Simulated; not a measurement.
# Ca2Cu2F8, PBE: a self-consistent calculation at fixed positions

Program: an electronic-structure code (development build), plane waves with its own PAW datasets. The cell is strained, with displaced atoms. It was generated, and needn't be a real material.

## Input

Lengths are in Å, energies in eV and positions fractional. Keys for the starting density, mixing and convergence are left out.

```yaml
crystal:
  lattice:
    - [0.01602, 5.288669, 0.000542]
    - [5.255336, 0.01602, 0.03688]
    - [2.600287, 2.651824, -5.089033]
  atoms:
    - { symbol: Ca, position: [0.22942, 0.261557, 0.526352] }
    - { symbol: Ca, position: [0.779743, 0.739155, 0.530588] }
    - { symbol: Cu, position: [0.503032, 0.973584, 0.992586] }
    - { symbol: Cu, position: [0.973446, 0.458081, 0.023153] }
    - { symbol: F, position: [0.789573, 0.270636, 0.79901] }
    - { symbol: F, position: [0.270065, 0.465682, 0.752137] }
    - { symbol: F, position: [0.426404, 0.010052, 0.71027] }
    - { symbol: F, position: [0.942689, 0.81611, 0.733493] }
    - { symbol: F, position: [0.729939, 0.537853, 0.239608] }
    - { symbol: F, position: [0.21603, 0.68974, 0.24931] }
    - { symbol: F, position: [0.052884, 0.220583, 0.253696] }
    - { symbol: F, position: [0.554111, 0.031958, 0.242812] }
kpoints:
  mp_grid: { grid: [4, 4, 4], shift: [0.5, 0.0, 0.5] }
magnetization:
  spin_polarized: false
scf:
  occupations: { method: fermi_dirac }
  lower_state_search: "off"
hamiltonian:
  pseudopotentials: { kind: paw }
  xc: pbe
basis:
  ecutwfc: 420
```

## Result

- Free energy: -23357.7589 eV per cell, -1946.4799 eV per atom (its zero depends on the PAW datasets)
- Energy extrapolated to zero smearing: -23357.6348 eV per cell
- Valence electrons: 114
- k-points at the start of the run: 32
- Spin: not polarised

Electrons near each atom are the smooth valence density's integral over a sphere (radii in Å: Ca 1.40, Cu 1.40, F 0.96). The spheres may overlap, only waves up to 11 Å⁻¹ are summed, and the values aren't ionic charges.

| Atom | Electrons |
|---|---|
| Ca 1 | 8.86 |
| Ca 2 | 8.64 |
| Cu 3 | 19.76 |
| Cu 4 | 20.67 |
| F 5 | 6.79 |
| F 6 | 6.79 |
| F 7 | 6.77 |
| F 8 | 6.77 |
| F 9 | 6.85 |
| F 10 | 6.79 |
| F 11 | 6.81 |
| F 12 | 6.72 |

Long-wave Fourier components of the smooth valence density, as its integral over the cell times exp(-iG·r), in electrons:

| h k l | d, Å | Re | Im |
|---|---|---|---|
| 0 0 1 | 5.107 | 18.8 | 0.54 |
| 0 1 0 | 4.699 | 0.15 | -3.99 |
| 1 0 0 | 4.697 | 3.67 | 2.33 |
| 1 0 1 | 4.696 | -0.56 | 3.83 |
| 0 1 1 | 4.646 | 0.11 | 2.04 |
| 1 1 1 | 3.739 | -27.8 | -9.38 |
| 1 -1 0 | 3.716 | -29.9 | 4.53 |
| 1 1 0 | 3.031 | -40.6 | -5.94 |
| 1 -1 1 | 3.019 | -38.1 | 10.7 |
| 1 1 2 | 3.003 | -35.7 | 2.18 |
| 1 -1 -1 | 2.991 | -42.5 | -0.21 |
| 0 1 -1 | 2.876 | -1.56 | -8.05 |
| 1 0 -1 | 2.863 | -2.48 | 6.95 |
| 1 0 2 | 2.863 | -2.55 | 0.46 |

This state isn't known to be the ground state.
